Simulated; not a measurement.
# Br6SCu2, PBE: a self-consistent calculation at fixed positions

Program: an electronic-structure code (development build), plane waves with its own PAW datasets. The cell is a known structure type with other elements put in, then strained and with its atoms displaced. It was generated, and needn't be a real material.

## Input

Lengths are in Å, energies in eV and positions fractional. Keys for the starting density, mixing and convergence are left out.

```yaml
crystal:
  lattice:
    - [-0.045672, 4.940745, 4.90675]
    - [4.812655, -0.024671, 4.885749]
    - [4.844733, 4.951822, -0.056749]
  atoms:
    - { symbol: Br, position: [0.777553, 0.205997, 0.204934] }
    - { symbol: Br, position: [0.214898, 0.788249, 0.204642] }
    - { symbol: Br, position: [0.207799, 0.801233, 0.745871] }
    - { symbol: Br, position: [0.809688, 0.222705, 0.742224] }
    - { symbol: Br, position: [0.263185, 0.249879, 0.721942] }
    - { symbol: Br, position: [0.751602, 0.720307, 0.266947] }
    - { symbol: S, position: [0.001877, 0.041256, 0.957105] }
    - { symbol: Cu, position: [0.260296, 0.251704, 0.262153] }
    - { symbol: Cu, position: [0.706924, 0.757746, 0.778019] }
kpoints:
  mp_grid: { grid: [3, 3, 3], shift: [0.0, 0.5, 0.0] }
magnetization:
  spin_polarized: false
scf:
  occupations: { method: fermi_dirac }
  lower_state_search: "off"
hamiltonian:
  pseudopotentials: { kind: paw }
  xc: pbe
basis:
  ecutwfc: 420
```

## Result

- Free energy: -30844.0860 eV per cell, -3427.1207 eV per atom (its zero depends on the PAW datasets)
- Energy extrapolated to zero smearing: -30844.0554 eV per cell
- Valence electrons: 86
- k-points at the start of the run: 14
- Spin: not polarised

Electrons near each atom are the smooth valence density's integral over a sphere (radii in Å: Br 1.40, S 1.32, Cu 1.40). The spheres may overlap, only waves up to 11 Å⁻¹ are summed, and the values aren't ionic charges.

| Atom | Electrons |
|---|---|
| Br 1 | 6.39 |
| Br 2 | 6.16 |
| Br 3 | 6.24 |
| Br 4 | 6.40 |
| Br 5 | 6.08 |
| Br 6 | 5.95 |
| S 7 | 6.20 |
| Cu 8 | 17.73 |
| Cu 9 | 17.72 |

Long-wave Fourier components of the smooth valence density, as its integral over the cell times exp(-iG·r), in electrons:

| h k l | d, Å | Re | Im |
|---|---|---|---|
| 0 0 1 | 5.709 | 7.26 | 1.24 |
| 1 0 0 | 5.693 | 3.95 | -0.82 |
| 0 1 0 | 5.659 | 9.46 | -1.12 |
| 1 1 1 | 5.622 | 12.5 | 0.45 |
| 1 0 1 | 4.958 | -18.8 | 2.92 |
| 1 1 0 | 4.924 | -19.3 | -4.99 |
| 0 1 1 | 4.851 | -18.4 | 6.68 |
| 0 1 -1 | 3.507 | 26.5 | 1.14 |
| 1 0 -1 | 3.484 | 25.1 | 5.68 |
| 2 1 1 | 3.481 | 26.1 | 2.94 |
| 1 -1 0 | 3.473 | 27.4 | 3.56 |
| 1 1 2 | 3.463 | 27.0 | -7.59 |
| 1 2 1 | 3.429 | 27.2 | -5.35 |
| 1 0 2 | 2.990 | 0.15 | 0.20 |

This state isn't known to be the ground state.
